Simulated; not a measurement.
# Lu4Si4Al2, r2SCAN: a self-consistent calculation at fixed positions

Program: an electronic-structure code (development build), plane waves with its own PAW datasets. The cell is a crystal's, with a point defect. It was generated, and needn't be a real material.

## Input

Lengths are in Å, energies in eV and positions fractional. Keys for the starting density, mixing and convergence are left out.

```yaml
crystal:
  lattice:
    - [-0.151535, 5.664009, 3.957502]
    - [4.225025, -2.927976, 1.955189]
    - [4.252209, 2.835558, -2.143155]
  atoms:
    - { symbol: Lu, position: [0.264795, 0.974675, 0.455489] }
    - { symbol: Lu, position: [0.764699, 0.457015, 0.943] }
    - { symbol: Si, position: [0.258912, 0.545278, 0.05472] }
    - { symbol: Lu, position: [0.770465, 0.042596, 0.542915] }
    - { symbol: Si, position: [0.394007, 0.094486, 0.900174] }
    - { symbol: Si, position: [0.886242, 0.617867, 0.40564] }
    - { symbol: Lu, position: [0.115635, 0.398571, 0.61732] }
    - { symbol: Si, position: [0.614475, 0.88859, 0.106747] }
    - { symbol: Al, position: [0.995268, 0.990235, 0.030235] }
    - { symbol: Al, position: [0.485356, 0.480767, 0.504982] }
kpoints:
  mp_grid: { grid: [3, 4, 4], shift: [0.0, 0.5, 0.0] }
magnetization:
  spin_polarized: false
scf:
  occupations: { method: fermi_dirac }
  lower_state_search: "off"
hamiltonian:
  pseudopotentials: { kind: paw }
  xc: r2scan
basis:
  ecutwfc: 500
```

## Result

- Free energy: -62612.2188 eV per cell, -6261.2219 eV per atom (its zero depends on the PAW datasets)
- Energy extrapolated to zero smearing: -62612.1410 eV per cell
- Valence electrons: 122
- k-points at the start of the run: 24
- Spin: not polarised

Electrons near each atom are the smooth valence density's integral over a sphere (radii in Å: Lu 1.40, Si 1.40, Al 1.40). The spheres may overlap, only waves up to 11 Å⁻¹ are summed, and the values aren't ionic charges.

| Atom | Electrons |
|---|---|
| Lu 1 | 22.97 |
| Lu 2 | 22.93 |
| Si 3 | 2.95 |
| Lu 4 | 22.96 |
| Si 5 | 3.45 |
| Si 6 | 3.59 |
| Lu 7 | 23.47 |
| Si 8 | 3.42 |
| Al 9 | 2.24 |
| Al 10 | 2.28 |

Long-wave Fourier components of the smooth valence density, as its integral over the cell times exp(-iG·r), in electrons:

| h k l | d, Å | Re | Im |
|---|---|---|---|
| 1 0 0 | 6.502 | 17.3 | 6.33 |
| 0 0 1 | 5.297 | -33.1 | 19.3 |
| 0 1 0 | 5.175 | 3.66 | -18.3 |
| 1 -1 0 | 4.786 | -18.7 | 1.35 |
| 1 0 1 | 4.686 | -19.3 | 37.7 |
| 0 1 1 | 4.235 | -24.4 | -11.1 |
| 1 0 -1 | 3.699 | -4.00 | 14.5 |
| 1 -1 -1 | 3.631 | 17.6 | -23.5 |
| 1 1 0 | 3.573 | -9.60 | -16.4 |
| 1 -1 1 | 3.476 | -11.8 | -31.9 |
| 1 1 1 | 3.471 | 4.34 | -25.0 |
| 0 1 -1 | 3.330 | -49.5 | 20.5 |
| 2 0 0 | 3.251 | -49.8 | -4.93 |
| 2 -1 0 | 3.206 | -8.85 | 12.7 |

This state isn't known to be the ground state.
